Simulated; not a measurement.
# TeNi3O6, a composed functional: a self-consistent calculation at fixed positions

Program: an electronic-structure code (development build), plane waves with its own PAW datasets. The cell is a slab in vacuum. It was generated, and needn't be a real material.

## Input

Lengths are in Å, energies in eV and positions fractional. Keys for the starting density, mixing and convergence are left out.

```yaml
crystal:
  lattice:
    - [5.070201, 0.0, 0.0]
    - [2.140363, 4.751186, 0.0]
    - [0.0, 0.0, 20.96293698]
  atoms:
    - { symbol: Te, position: [0.558461, 0.274942, 0.55119074] }
    - { symbol: Ni, position: [0.216719, 0.865001, 0.4535569], spin: 2.0 }
    - { symbol: Ni, position: [0.287445, 0.800695, 0.59452247], spin: 2.0 }
    - { symbol: O, position: [0.262412, 0.230928, 0.40547753] }
    - { symbol: O, position: [0.836021, 0.179959, 0.47279543] }
    - { symbol: O, position: [0.359617, 0.059443, 0.53935587] }
    - { symbol: Ni, position: [0.933802, 0.478317, 0.50195561], spin: 2.0 }
    - { symbol: O, position: [0.735004, 0.710248, 0.441119] }
    - { symbol: O, position: [0.75472, 0.505844, 0.57498388] }
    - { symbol: O, position: [0.261589, 0.611694, 0.51133799] }
kpoints:
  mp_grid: { grid: [4, 4, 1], shift: [0.0, 0.5, 0.0] }
magnetization:
  spin_polarized: true
scf:
  occupations: { method: gaussian, width: 0.0282 }
hamiltonian:
  pseudopotentials: { kind: paw }
  xc: { exchange: r2scan, correlation: pbe }
efield:
  axis: 3
  dipole_correction: true
  amplitude: -0.211
basis:
  ecutwfc: 500
```

## Result

- Free energy: -27924.1006 eV per cell, -2792.4101 eV per atom (its zero depends on the PAW datasets)
- Energy extrapolated to zero smearing: -27924.1006 eV per cell
- Valence electrons: 106
- k-points at the start of the run: 8
- Spin: collinear
- Total spin moment of the cell: about 8.0 μB

Electrons near each atom are the smooth valence density's integral over a sphere (radii in Å: Te 1.40, Ni 1.38, O 0.95). The spheres may overlap, only waves up to 11 Å⁻¹ are summed, and the values aren't ionic charges. The spin moments are the program's own, from other spheres that don't overlap.

| Atom | Electrons | Spin moment, μB |
|---|---|---|
| Te 1 | 14.90 | 0.01 |
| Ni 2 | 17.58 | 1.55 |
| Ni 3 | 17.32 | 1.23 |
| O 4 | 5.24 | 1.27 |
| O 5 | 5.67 | 0.22 |
| O 6 | 5.86 | 0.11 |
| Ni 7 | 18.59 | 1.67 |
| O 8 | 5.45 | 0.93 |
| O 9 | 5.83 | 0.16 |
| O 10 | 5.90 | 0.12 |

Long-wave Fourier components of the smooth valence density, as its integral over the cell times exp(-iG·r), in electrons:

| h k l | d, Å | Re | Im |
|---|---|---|---|
| 0 0 1 | 20.963 | -98.1 | 8.07 |
| 0 0 2 | 10.482 | 77.0 | -13.0 |
| 0 0 3 | 6.988 | -49.0 | 13.1 |
| 0 0 4 | 5.241 | 21.6 | -8.39 |
| 0 1 0 | 4.751 | -5.15 | 8.98 |
| 0 1 1 | 4.634 | 2.99 | -10.2 |
| 0 1 -1 | 4.634 | 8.69 | -4.43 |
| 1 0 0 | 4.623 | 0.61 | -19.0 |
| 1 0 1 | 4.514 | -0.62 | 8.79 |
| 1 0 -1 | 4.514 | -3.22 | 23.1 |
| 0 1 2 | 4.327 | -4.83 | 8.50 |
| 0 1 -2 | 4.327 | -10.6 | -2.80 |
| 1 1 0 | 4.316 | 12.9 | -20.1 |
| 1 0 2 | 4.230 | 3.89 | 4.92 |

This state isn't known to be the ground state.
